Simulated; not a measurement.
# F3RbCa, LC-ωPBE: a self-consistent calculation at fixed positions

Program: an electronic-structure code (development build), plane waves with its own PAW datasets. The cell is strained, with displaced atoms. It was generated, and needn't be a real material.

## Input

Lengths are in Å, energies in eV and positions fractional. Keys for the starting density, mixing and convergence are left out.

```yaml
crystal:
  lattice:
    - [4.500641, -0.005874, 0.072523]
    - [-0.005874, 4.422641, -0.074828]
    - [0.072523, -0.074828, 4.490901]
  atoms:
    - { symbol: F, position: [0.982499, 0.514203, 0.52341] }
    - { symbol: F, position: [0.47944, 0.994058, 0.493033] }
    - { symbol: F, position: [0.485226, 0.49651, 0.997456] }
    - { symbol: Rb, position: [0.977437, 0.004045, 0.013971] }
    - { symbol: Ca, position: [0.479785, 0.515338, 0.469958] }
kpoints:
  mp_grid: { grid: [2, 2, 2], shift: [0, 0, 0] }
magnetization:
  spin_polarized: false
scf:
  occupations: { method: methfessel_paxton, width: 0.0316 }
hamiltonian:
  pseudopotentials: { kind: paw }
  xc: lc_wpbe
basis:
  ecutwfc: 420
```

## Result

The hybrid ran on the mesh above. Its free energy and density were then corrected to a 4×4×4 mesh, by adding the change that a PBE run showed between the two meshes.

- Free energy: -7524.5557 eV per cell, -1504.9111 eV per atom (its zero depends on the PAW datasets)
- Valence electrons: 40
- k-points at the start of the run: 8
- Spin: not polarised

Electrons near each atom are the smooth valence density's integral over a sphere (radii in Å: F 0.96, Rb 1.40, Ca 1.40). The spheres may overlap, only waves up to 11 Å⁻¹ are summed, and the values aren't ionic charges.

| Atom | Electrons |
|---|---|
| F 1 | 6.73 |
| F 2 | 6.75 |
| F 3 | 6.74 |
| Rb 4 | 7.45 |
| Ca 5 | 8.69 |

Long-wave Fourier components of the smooth valence density, as the integral over the cell of the density times exp(-iG·r), in electrons:

| h k l | d, Å | Re | Im |
|---|---|---|---|
| 1 0 0 | 4.499 | -7.63 | -0.79 |
| 0 0 1 | 4.487 | -7.49 | -1.12 |
| 0 1 0 | 4.421 | -7.60 | 1.22 |
| 1 0 1 | 3.229 | 4.38 | 2.69 |
| 0 1 -1 | 3.203 | 4.42 | -1.05 |
| 1 -1 0 | 3.156 | 4.50 | 0.79 |
| 1 1 0 | 3.150 | 4.59 | 0.28 |
| 1 0 -1 | 3.127 | 4.59 | -0.77 |
| 0 1 1 | 3.098 | 4.28 | -1.97 |
| 1 -1 1 | 2.640 | 14.2 | -0.34 |
| 1 1 -1 | 2.580 | 13.5 | 3.43 |
| 1 1 1 | 2.577 | 13.5 | 0.09 |
| 1 -1 -1 | 2.527 | 12.9 | 2.86 |
| 2 0 0 | 2.249 | 19.8 | 4.76 |

This state isn't known to be the ground state.
